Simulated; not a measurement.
# O3PdNa2, LDA: a self-consistent calculation at fixed positions

Program: an electronic-structure code (development build), plane waves with its own PAW datasets. The cell is a known structure type with other elements put in, then strained and with its atoms displaced. It was generated, and needn't be a real material.

## Input

Lengths are in Å, energies in eV and positions fractional. Keys for the starting density, mixing and convergence are left out.

```yaml
crystal:
  lattice:
    - [-0.015875, 3.236223, -0.001778]
    - [3.776274, -0.017875, 0.007579]
    - [1.867982, 1.612401, -5.76209]
  atoms:
    - { symbol: O, position: [0.927389, 0.487545, 0.004062] }
    - { symbol: Pd, position: [0.923444, 0.939035, 0.048] }
    - { symbol: O, position: [0.175847, 0.148191, 0.631624] }
    - { symbol: O, position: [0.817041, 0.878354, 0.344452] }
    - { symbol: Na, position: [0.388078, 0.38538, 0.261097] }
    - { symbol: Na, position: [0.673993, 0.656747, 0.685367] }
kpoints:
  mp_grid: { grid: [6, 5, 3], shift: [0.0, 0.0, 0.5] }
magnetization:
  spin_polarized: false
scf:
  occupations: { method: fermi_dirac }
  lower_state_search: "off"
hamiltonian:
  pseudopotentials: { kind: paw }
  xc: lda
basis:
  ecutwfc: 420
```

## Result

- Free energy: -11438.8452 eV per cell, -1906.4742 eV per atom (its zero depends on the PAW datasets)
- Energy extrapolated to zero smearing: -11438.7335 eV per cell
- Valence electrons: 54
- k-points at the start of the run: 46
- Spin: not polarised

Electrons near each atom are the smooth valence density's integral over a sphere (radii in Å: O 0.95, Pd 1.40, Na 1.40). The spheres may overlap, only waves up to 11 Å⁻¹ are summed, and the values aren't ionic charges.

| Atom | Electrons |
|---|---|
| O 1 | 5.74 |
| Pd 2 | 18.20 |
| O 3 | 5.37 |
| O 4 | 5.64 |
| Na 5 | 8.91 |
| Na 6 | 8.68 |

Long-wave Fourier components of the smooth valence density, as its integral over the cell times exp(-iG·r), in electrons:

| h k l | d, Å | Re | Im |
|---|---|---|---|
| 0 0 1 | 5.765 | 9.77 | -5.87 |
| 0 1 0 | 3.593 | 4.26 | 5.16 |
| 0 1 1 | 3.584 | 1.52 | 0.51 |
| 1 0 1 | 3.117 | 11.3 | 4.64 |
| 1 0 0 | 3.115 | 10.0 | 9.12 |
| 0 0 2 | 2.882 | 0.55 | -10.7 |
| 0 1 -1 | 2.699 | 6.74 | 4.22 |
| 0 1 2 | 2.688 | 10.6 | -0.50 |
| 1 0 2 | 2.477 | 16.7 | 0.62 |
| 1 0 -1 | 2.474 | 13.1 | 4.97 |
| 1 -1 0 | 2.469 | 25.3 | -0.50 |
| 1 1 1 | 2.446 | 23.8 | 1.37 |
| 1 -1 1 | 2.272 | 0.45 | -3.74 |
| 1 -1 -1 | 2.267 | -3.95 | 2.59 |

This state isn't known to be the ground state.
